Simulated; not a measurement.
# NaInO2, revPBE with spin-orbit coupling: a self-consistent calculation at fixed positions

Program: an electronic-structure code (development build), plane waves with its own PAW datasets. The cell is a known structure type with other elements put in, at an estimated volume, with no exact symmetry. It was generated, and needn't be a real material.

## Input

Lengths are in Å, energies in eV and positions fractional. Keys for the starting density, mixing and convergence are left out.

```yaml
crystal:
  lattice:
    - [1.4763466, 2.57998656, -0.01444387]
    - [-1.59563825, 2.64885997, -0.00635113]
    - [0.02482834, -1.76510766, 5.5423748]
  atoms:
    - { symbol: Na, position: [0.999426, 0.985758, 0.99578] }
    - { symbol: In, position: [0.506872, 0.503289, 0.49932] }
    - { symbol: O, position: [0.213912, 0.232776, 0.685006] }
    - { symbol: O, position: [0.787382, 0.743481, 0.319507] }
kpoints:
  mp_grid: { grid: [7, 7, 3], shift: [0.5, 0.0, 0.0] }
magnetization:
  noncollinear: true
  spin_orbit: true
scf:
  occupations: { method: methfessel_paxton, width: 0.0131 }
hamiltonian:
  pseudopotentials: { kind: paw_fr }
  xc: revpbe
basis:
  ecutwfc: 420
```

## Result

- Free energy: -8230.9689 eV per cell, -2057.7422 eV per atom (its zero depends on the PAW datasets)
- Energy extrapolated to zero smearing: -8230.9689 eV per cell
- Valence electrons: 34
- k-points at the start of the run: 74
- Spin: spinor wavefunctions, with every site's spin moment under 0.01 μB

Electrons near each atom are the smooth valence density's integral over a sphere (radii in Å: Na 1.40, In 1.40, O 0.95). The spheres may overlap, only waves up to 11 Å⁻¹ are summed, and the values aren't ionic charges.

| Atom | Electrons |
|---|---|
| Na 1 | 8.39 |
| In 2 | 12.54 |
| O 3 | 5.85 |
| O 4 | 5.87 |

Long-wave Fourier components of the smooth valence density, as the integral over the cell of the density times exp(-iG·r), in electrons:

| h k l | d, Å | Re | Im |
|---|---|---|---|
| 0 0 1 | 5.535 | -7.36 | 0.24 |
| 0 0 2 | 2.768 | 7.65 | 0.57 |
| 0 1 0 | 2.666 | -0.22 | 0.72 |
| 1 1 -1 | 2.584 | 0.93 | 0.96 |
| 0 1 -1 | 2.568 | 5.22 | -0.44 |
| 1 0 0 | 2.561 | 1.54 | 0.30 |
| 1 1 0 | 2.486 | 4.79 | -0.37 |
| 1 0 -1 | 2.484 | 4.67 | -0.52 |
| 0 1 1 | 2.264 | 18.0 | 0.97 |
| 1 1 -2 | 2.219 | 17.2 | 0.42 |
| 1 0 1 | 2.192 | 16.7 | -0.14 |
| 0 1 -2 | 2.095 | 5.01 | 0.83 |
| 1 0 -2 | 2.054 | 4.03 | 0.08 |
| 1 1 1 | 2.045 | 4.35 | 1.17 |

This state isn't known to be the ground state.
